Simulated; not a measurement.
# Cu2O6V2F2, PBE: a self-consistent calculation at fixed positions

Program: an electronic-structure code (development build), plane waves with its own PAW datasets. The cell is a known structure type with other elements put in, then strained and with its atoms displaced. It was generated, and needn't be a real material.

## Input

Lengths are in Å, energies in eV and positions fractional. Keys for the starting density, mixing and convergence are left out.

```yaml
crystal:
  lattice:
    - [3.696764, 5.432379, 0.149833]
    - [-3.687132, 5.403491, 0.057908]
    - [0.367796, 0.485356, 3.807197]
  atoms:
    - { symbol: Cu, position: [0.653884, 0.803597, 0.301961] }
    - { symbol: Cu, position: [0.361686, 0.178758, 0.721021] }
    - { symbol: O, position: [0.30588, 0.498523, 0.722318] }
    - { symbol: O, position: [0.698001, 0.507066, 0.282199] }
    - { symbol: O, position: [0.40003, 0.894138, 0.690174] }
    - { symbol: O, position: [0.599813, 0.109826, 0.312581] }
    - { symbol: V, position: [0.150075, 0.780735, 0.756488] }
    - { symbol: V, position: [0.830525, 0.219632, 0.257264] }
    - { symbol: O, position: [0.069364, 0.859641, 0.251417] }
    - { symbol: O, position: [0.914783, 0.143288, 0.739038] }
    - { symbol: F, position: [0.848356, 0.769952, 0.816266] }
    - { symbol: F, position: [0.150451, 0.246036, 0.194892] }
kpoints:
  mp_grid: { grid: [3, 3, 5], shift: [0.0, 0.5, 0.0] }
magnetization:
  spin_polarized: false
scf:
  occupations: { method: fermi_dirac }
  lower_state_search: "off"
hamiltonian:
  pseudopotentials: { kind: paw }
  xc: pbe
basis:
  ecutwfc: 420
```

## Result

- Free energy: -24095.9560 eV per cell, -2007.9963 eV per atom (its zero depends on the PAW datasets)
- Energy extrapolated to zero smearing: -24095.8591 eV per cell
- Valence electrons: 114
- k-points at the start of the run: 23
- Spin: not polarised

Electrons near each atom are the smooth valence density's integral over a sphere (radii in Å: Cu 1.40, O 0.95, V 1.40, F 0.96). The spheres may overlap, only waves up to 11 Å⁻¹ are summed, and the values aren't ionic charges.

| Atom | Electrons |
|---|---|
| Cu 1 | 18.94 |
| Cu 2 | 18.96 |
| O 3 | 5.58 |
| O 4 | 5.61 |
| O 5 | 5.63 |
| O 6 | 5.64 |
| V 7 | 12.90 |
| V 8 | 12.92 |
| O 9 | 5.58 |
| O 10 | 5.57 |
| F 11 | 6.69 |
| F 12 | 6.66 |

Long-wave Fourier components of the smooth valence density, as its integral over the cell times exp(-iG·r), in electrons:

| h k l | d, Å | Re | Im |
|---|---|---|---|
| 0 1 0 | 6.088 | 23.1 | 0.69 |
| 1 0 0 | 6.027 | -4.36 | 2.31 |
| 1 1 0 | 5.362 | -12.4 | 1.75 |
| 0 0 1 | 3.792 | -9.44 | 0.43 |
| 1 -1 0 | 3.670 | 7.86 | -1.86 |
| 1 0 1 | 3.490 | 49.4 | -3.65 |
| 1 1 1 | 3.333 | -13.1 | 1.21 |
| 0 1 -1 | 3.230 | -4.96 | -2.92 |
| 1 2 0 | 3.227 | -11.2 | 0.46 |
| 0 1 1 | 3.208 | -2.27 | 1.49 |
| 2 1 0 | 3.200 | 39.2 | 1.72 |
| 0 2 0 | 3.044 | -37.3 | -1.48 |
| 2 0 0 | 3.014 | -17.1 | 0.52 |
| 1 0 -1 | 2.988 | -26.6 | -1.42 |

This state isn't known to be the ground state.
